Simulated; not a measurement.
# Nb8O24K8, PBE +U: a self-consistent calculation at fixed positions

Program: an electronic-structure code (development build), plane waves with its own PAW datasets. The cell is a crystal's, with a point defect. It was generated, and needn't be a real material.

## Input

Lengths are in Å, energies in eV and positions fractional. Keys for the starting density, mixing and convergence are left out.

```yaml
crystal:
  lattice:
    - [8.08920751, 0.0, 0.0]
    - [0.0, 8.08920751, 0.0]
    - [0.0, 0.0, 8.08920751]
  atoms:
    - { symbol: Nb, position: [0.0, 0.0, 0.0], spin: 1.0 }
    - { symbol: Nb, position: [0.0, 0.0, 0.5] }
    - { symbol: Nb, position: [0.0, 0.5, 0.0] }
    - { symbol: Nb, position: [0.0, 0.5, 0.5] }
    - { symbol: Nb, position: [0.5, 0.0, 0.0] }
    - { symbol: Nb, position: [0.5, 0.0, 0.5] }
    - { symbol: Nb, position: [0.5, 0.5, 0.0] }
    - { symbol: Nb, position: [0.5, 0.5, 0.5] }
    - { symbol: O, position: [0.258366484, 0.0, 0.0] }
    - { symbol: O, position: [0.25, 0.0, 0.5] }
    - { symbol: O, position: [0.25, 0.5, 0.0] }
    - { symbol: O, position: [0.25, 0.5, 0.5] }
    - { symbol: O, position: [0.741633516, 0.0, 0.0] }
    - { symbol: O, position: [0.75, 0.0, 0.5] }
    - { symbol: O, position: [0.75, 0.5, 0.0] }
    - { symbol: O, position: [0.75, 0.5, 0.5] }
    - { symbol: O, position: [0.0, 0.258366484, 0.0] }
    - { symbol: O, position: [0.0, 0.25, 0.5] }
    - { symbol: O, position: [0.0, 0.741633516, 0.0] }
    - { symbol: O, position: [0.0, 0.75, 0.5] }
    - { symbol: O, position: [0.5, 0.25, 0.0] }
    - { symbol: O, position: [0.5, 0.25, 0.5] }
    - { symbol: O, position: [0.5, 0.75, 0.0] }
    - { symbol: O, position: [0.5, 0.75, 0.5] }
    - { symbol: O, position: [0.0, 0.0, 0.258366484] }
    - { symbol: O, position: [0.0, 0.0, 0.741633516] }
    - { symbol: O, position: [0.0, 0.5, 0.25] }
    - { symbol: O, position: [0.0, 0.5, 0.75] }
    - { symbol: O, position: [0.5, 0.0, 0.25] }
    - { symbol: O, position: [0.5, 0.0, 0.75] }
    - { symbol: O, position: [0.5, 0.5, 0.25] }
    - { symbol: O, position: [0.5, 0.5, 0.75] }
    - { symbol: K, position: [0.25, 0.25, 0.25] }
    - { symbol: K, position: [0.25, 0.25, 0.75] }
    - { symbol: K, position: [0.25, 0.75, 0.25] }
    - { symbol: K, position: [0.25, 0.75, 0.75] }
    - { symbol: K, position: [0.75, 0.25, 0.25] }
    - { symbol: K, position: [0.75, 0.25, 0.75] }
    - { symbol: K, position: [0.75, 0.75, 0.25] }
    - { symbol: K, position: [0.75, 0.75, 0.75] }
kpoints:
  mp_grid: { grid: [3, 3, 3], shift: [0.0, 0.0, 0.0] }
magnetization:
  spin_polarized: true
scf:
  occupations: { method: fermi_dirac, width: 0.0252 }
hamiltonian:
  pseudopotentials: { kind: paw }
  xc: pbe
  hubbard:
    projectors: all-electron-ortho-atomic
    sites: [{ species: Nb, l: d, u_eff: 5.71 }]
basis:
  ecutwfc: 420
total_charge: -1
```

## Result

- Free energy: -62321.8251 eV per cell, -1558.0456 eV per atom (its zero depends on the PAW datasets)
- Energy extrapolated to zero smearing: -62321.8251 eV per cell
- Valence electrons: 321
- k-points at the start of the run: 14 (the crystal's symmetry wasn't imposed)
- Spin: collinear

Electrons near each atom are the smooth valence density's integral over a sphere (radii in Å: Nb 1.40, O 0.95, K 1.40). The spheres may overlap, only waves up to 11 Å⁻¹ are summed, and the values aren't ionic charges. The spin moments are the program's own, from other spheres that don't overlap.

| Atom | Electrons | Spin moment, μB |
|---|---|---|
| Nb 1 | 11.41 | 0.49 |
| Nb 2 | 11.84 | 0.02 |
| Nb 3 | 11.85 | 0.05 |
| Nb 4 | 11.66 | 0.01 |
| Nb 5 | 11.84 | 0.02 |
| Nb 6 | 11.65 | 0.00 |
| Nb 7 | 11.66 | 0.01 |
| Nb 8 | 11.65 | 0.00 |
| O 9 | 5.78 | -0.02 |
| O 10 | 5.77 | 0.00 |
| O 11 | 5.77 | -0.01 |
| O 12 | 5.77 | 0.00 |
| O 13 | 5.78 | -0.02 |
| O 14 | 5.77 | 0.00 |
| O 15 | 5.77 | -0.01 |
| O 16 | 5.77 | 0.00 |
| O 17 | 5.77 | -0.02 |
| O 18 | 5.77 | 0.00 |
| O 19 | 5.77 | -0.02 |
| O 20 | 5.77 | 0.00 |
| O 21 | 5.77 | 0.00 |
| O 22 | 5.77 | 0.00 |
| O 23 | 5.77 | 0.00 |
| O 24 | 5.77 | 0.00 |
| O 25 | 5.78 | -0.02 |
| O 26 | 5.78 | -0.02 |
| O 27 | 5.77 | -0.01 |
| O 28 | 5.77 | -0.01 |
| O 29 | 5.77 | 0.00 |
| O 30 | 5.77 | 0.00 |
| O 31 | 5.77 | 0.00 |
| O 32 | 5.77 | 0.00 |
| K 33 | 7.93 | 0.00 |
| K 34 | 7.93 | 0.00 |
| K 35 | 7.93 | 0.00 |
| K 36 | 7.93 | 0.00 |
| K 37 | 7.93 | 0.00 |
| K 38 | 7.93 | 0.00 |
| K 39 | 7.93 | 0.00 |
| K 40 | 7.93 | 0.00 |

Long-wave Fourier components of the smooth valence density, as its integral over the cell times exp(-iG·r), in electrons:

| h k l | d, Å | Re | Im |
|---|---|---|---|
| 0 0 1 | 8.089 | -0.49 | 0.00 |
| 0 1 0 | 8.089 | -0.54 | 0.00 |
| 1 0 0 | 8.089 | -0.49 | 0.00 |
| 0 1 1 | 5.720 | -1.18 | 0.00 |
| 0 1 -1 | 5.720 | -1.18 | 0.00 |
| 1 0 1 | 5.720 | -1.18 | 0.00 |
| 1 0 -1 | 5.720 | -1.12 | 0.00 |
| 1 1 0 | 5.720 | -1.18 | 0.00 |
| 1 -1 0 | 5.720 | -1.18 | 0.00 |
| 1 1 1 | 4.670 | -1.73 | 0.00 |
| 1 1 -1 | 4.670 | -1.69 | 0.00 |
| 1 -1 1 | 4.670 | -1.73 | 0.00 |
| 1 -1 -1 | 4.670 | -1.69 | 0.00 |
| 0 0 2 | 4.045 | 59.0 | 0.00 |

This state isn't known to be the ground state.
